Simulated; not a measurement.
# InNaS2Ca, PBE: a self-consistent calculation at fixed positions

Program: an electronic-structure code (development build), plane waves with its own PAW datasets. The cell is a crystal's, with a point defect. It was generated, and needn't be a real material.

## Input

Lengths are in Å, energies in eV and positions fractional. Keys for the starting density, mixing and convergence are left out.

```yaml
crystal:
  lattice:
    - [2.064616, 3.579159, 0.003318]
    - [-2.060949, 3.577042, 0.007393]
    - [-0.008327, -2.374619, 7.213479]
  atoms:
    - { symbol: In, position: [0.010038, 0.970186, 0.005962] }
    - { symbol: Na, position: [0.511335, 0.502896, 0.506102] }
    - { symbol: S, position: [0.252666, 0.225744, 0.782749] }
    - { symbol: S, position: [0.765223, 0.739758, 0.22896] }
    - { symbol: Ca, position: [0.402737, 0.322034, 0.105739] }
kpoints:
  mp_grid: { grid: [5, 5, 3], shift: [0.5, 0.5, 0.5] }
magnetization:
  spin_polarized: false
scf:
  occupations: { method: fermi_dirac, width: 0.0113 }
  lower_state_search: "off"
hamiltonian:
  pseudopotentials: { kind: paw }
  xc: pbe
basis:
  ecutwfc: 420
```

## Result

- Free energy: -10705.8527 eV per cell, -2141.1705 eV per atom (its zero depends on the PAW datasets)
- Energy extrapolated to zero smearing: -10705.8527 eV per cell
- Valence electrons: 44
- k-points at the start of the run: 38
- Spin: not polarised

Electrons near each atom are the smooth valence density's integral over a sphere (radii in Å: In 1.40, Na 1.40, S 1.32, Ca 1.40). The spheres may overlap, only waves up to 11 Å⁻¹ are summed, and the values aren't ionic charges.

| Atom | Electrons |
|---|---|
| In 1 | 11.73 |
| Na 2 | 8.19 |
| S 3 | 5.37 |
| S 4 | 5.52 |
| Ca 5 | 9.44 |

Long-wave Fourier components of the smooth valence density, as its integral over the cell times exp(-iG·r), in electrons:

| h k l | d, Å | Re | Im |
|---|---|---|---|
| 0 0 1 | 7.217 | 12.0 | -5.57 |
| 0 0 2 | 3.608 | 10.7 | -7.16 |
| 1 1 -1 | 3.529 | -5.03 | 6.00 |
| 1 0 0 | 3.528 | -3.50 | -3.78 |
| 0 1 0 | 3.527 | -1.12 | -4.09 |
| 1 1 0 | 3.400 | 7.71 | 6.28 |
| 1 0 -1 | 3.396 | 7.07 | -6.31 |
| 0 1 -1 | 3.389 | 10.1 | -5.06 |
| 0 1 1 | 2.986 | 14.2 | -1.49 |
| 1 0 1 | 2.983 | 13.6 | -1.75 |
| 1 1 -2 | 2.981 | 13.1 | 2.54 |
| 1 1 1 | 2.762 | 2.78 | 6.08 |
| 1 0 -2 | 2.757 | 0.81 | -4.93 |
| 0 1 -2 | 2.751 | 2.73 | -2.27 |

This state isn't known to be the ground state.
